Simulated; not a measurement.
# La2Co4, PBE: a self-consistent calculation at fixed positions

Program: an electronic-structure code (development build), plane waves with its own PAW datasets. The cell matches entry 1525161 of the Crystallography Open Database, at 0.980 times its volume per atom.

## Input

Lengths are in Å, energies in eV and positions fractional. Keys for the starting density, mixing and convergence are left out.

```yaml
crystal:
  lattice:
    - [0.0, 3.699862, 3.699862]
    - [3.699862, 0.0, 3.699862]
    - [3.699862, 3.699862, 0.0]
  atoms:
    - { symbol: La, position: [0.0, 0.0, 0.0] }
    - { symbol: La, position: [0.25, 0.25, 0.25] }
    - { symbol: Co, position: [0.625, 0.625, 0.625] }
    - { symbol: Co, position: [0.125, 0.625, 0.625] }
    - { symbol: Co, position: [0.625, 0.625, 0.125] }
    - { symbol: Co, position: [0.625, 0.125, 0.625] }
kpoints:
  mp_grid: { grid: [4, 4, 4], shift: [0.0, 0.0, 0.0] }
magnetization:
  spin_polarized: false
scf:
  occupations: { method: fermi_dirac, width: 0.0266 }
  lower_state_search: "off"
hamiltonian:
  pseudopotentials: { kind: paw }
  xc: pbe
basis:
  ecutwfc: 420
```

## Result

- Free energy: -33004.8370 eV per cell, -5500.8062 eV per atom (its zero depends on the PAW datasets)
- Energy extrapolated to zero smearing: -33004.8260 eV per cell
- Valence electrons: 90
- k-points at the start of the run: 8
- Spin: not polarised

Electrons near each atom are the smooth valence density's integral over a sphere (radii in Å: La 1.40, Co 1.39). The spheres may overlap, only waves up to 11 Å⁻¹ are summed, and the values aren't ionic charges.

| Atom | Electrons |
|---|---|
| La 1 | 8.48 |
| La 2 | 8.48 |
| Co 3 | 16.62 |
| Co 4 | 16.62 |
| Co 5 | 16.62 |
| Co 6 | 16.62 |

Long-wave Fourier components of the smooth valence density, as its integral over the cell times exp(-iG·r), in electrons:

| h k l | d, Å | Re | Im |
|---|---|---|---|
| 0 0 1 | 4.272 | -14.1 | 14.1 |
| 0 1 0 | 4.272 | -14.1 | 14.1 |
| 1 0 0 | 4.272 | -14.1 | 14.1 |
| 1 1 1 | 4.272 | -14.1 | -14.1 |
| 0 1 -1 | 2.616 | 6.05 | 0.00 |
| 1 0 -1 | 2.616 | 6.05 | 0.00 |
| 1 1 2 | 2.616 | 6.05 | 0.00 |
| 1 2 1 | 2.616 | 6.05 | 0.00 |
| 1 -1 0 | 2.616 | 6.05 | 0.00 |
| 2 1 1 | 2.616 | 6.05 | 0.00 |
| 1 1 -1 | 2.231 | 16.8 | -16.8 |
| 1 2 0 | 2.231 | 16.8 | 16.8 |
| 2 1 0 | 2.231 | 16.8 | 16.8 |
| 2 2 1 | 2.231 | 16.8 | -16.8 |

This state isn't known to be the ground state.
